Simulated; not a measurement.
# Se6Tl6B2, PBE: a self-consistent calculation at fixed positions

Program: an electronic-structure code (development build), plane waves with its own PAW datasets. The cell is a slab in vacuum. It was generated, and needn't be a real material.

## Input

Lengths are in Å, energies in eV and positions fractional. Keys for the starting density, mixing and convergence are left out.

```yaml
crystal:
  lattice:
    - [10.151689, 0.0, 0.0]
    - [-0.136328, -5.564792, 0.0]
    - [0.0, 0.0, 18.292034]
  atoms:
    - { symbol: Se, position: [0.244298, 0.601108, 0.209924] }
    - { symbol: Se, position: [0.748288, 0.172979, 0.2491] }
    - { symbol: Se, position: [0.075575, 0.171751, 0.103072] }
    - { symbol: Se, position: [0.565337, 0.55418, 0.348754] }
    - { symbol: Se, position: [0.913293, 0.55869, 0.350469] }
    - { symbol: Se, position: [0.411944, 0.196576, 0.097433] }
    - { symbol: Tl, position: [0.561025, 0.640801, 0.160049] }
    - { symbol: Tl, position: [0.056658, 0.104671, 0.284461] }
    - { symbol: Tl, position: [0.423651, 0.11471, 0.29582] }
    - { symbol: Tl, position: [0.936393, 0.646579, 0.163642] }
    - { symbol: Tl, position: [0.259155, 0.797108, 0.031447] }
    - { symbol: Tl, position: [0.748975, 0.183369, 0.038778] }
    - { symbol: B, position: [0.235731, 0.297178, 0.131728] }
    - { symbol: B, position: [0.737139, 0.43604, 0.309881] }
kpoints:
  mp_grid: { grid: [2, 3, 1], shift: [0.5, 0.0, 0.0] }
magnetization:
  spin_polarized: false
scf:
  occupations: { method: fermi_dirac }
  lower_state_search: "off"
hamiltonian:
  pseudopotentials: { kind: paw }
  xc: pbe
basis:
  ecutwfc: 420
```

## Result

- Free energy: -101792.9074 eV per cell, -7270.9220 eV per atom (its zero depends on the PAW datasets)
- Energy extrapolated to zero smearing: -101792.8546 eV per cell
- Valence electrons: 180
- k-points at the start of the run: 3
- Spin: not polarised

Electrons near each atom are the smooth valence density's integral over a sphere (radii in Å: Se 1.40, Tl 1.40, B 1.15). The spheres may overlap, only waves up to 11 Å⁻¹ are summed, and the values aren't ionic charges.

| Atom | Electrons |
|---|---|
| Se 1 | 14.88 |
| Se 2 | 15.18 |
| Se 3 | 15.24 |
| Se 4 | 15.01 |
| Se 5 | 14.97 |
| Se 6 | 15.10 |
| Tl 7 | 11.14 |
| Tl 8 | 11.15 |
| Tl 9 | 11.14 |
| Tl 10 | 11.14 |
| Tl 11 | 11.16 |
| Tl 12 | 11.08 |
| B 13 | 2.94 |
| B 14 | 3.01 |

Long-wave Fourier components of the smooth valence density, as the integral over the cell of the density times exp(-iG·r), in electrons:

| h k l | d, Å | Re | Im |
|---|---|---|---|
| 0 0 1 | 18.292 | 43.6 | -132 |
| 1 0 0 | 10.149 | -0.18 | -1.59 |
| 0 0 2 | 9.146 | -41.2 | -28.6 |
| 1 0 1 | 8.874 | 3.14 | -20.9 |
| 1 0 -1 | 8.874 | -1.95 | -19.1 |
| 1 0 2 | 6.794 | -27.3 | -11.2 |
| 1 0 -2 | 6.794 | 22.2 | -5.98 |
| 0 0 3 | 6.097 | 18.8 | -11.2 |
| 0 1 0 | 5.565 | -12.5 | -19.5 |
| 0 1 1 | 5.324 | 5.17 | 2.17 |
| 0 1 -1 | 5.324 | 31.4 | -28.6 |
| 1 0 3 | 5.227 | -12.0 | 17.5 |
| 1 0 -3 | 5.227 | 2.81 | 12.4 |
| 2 0 0 | 5.074 | 5.89 | 4.15 |

This state isn't known to be the ground state.
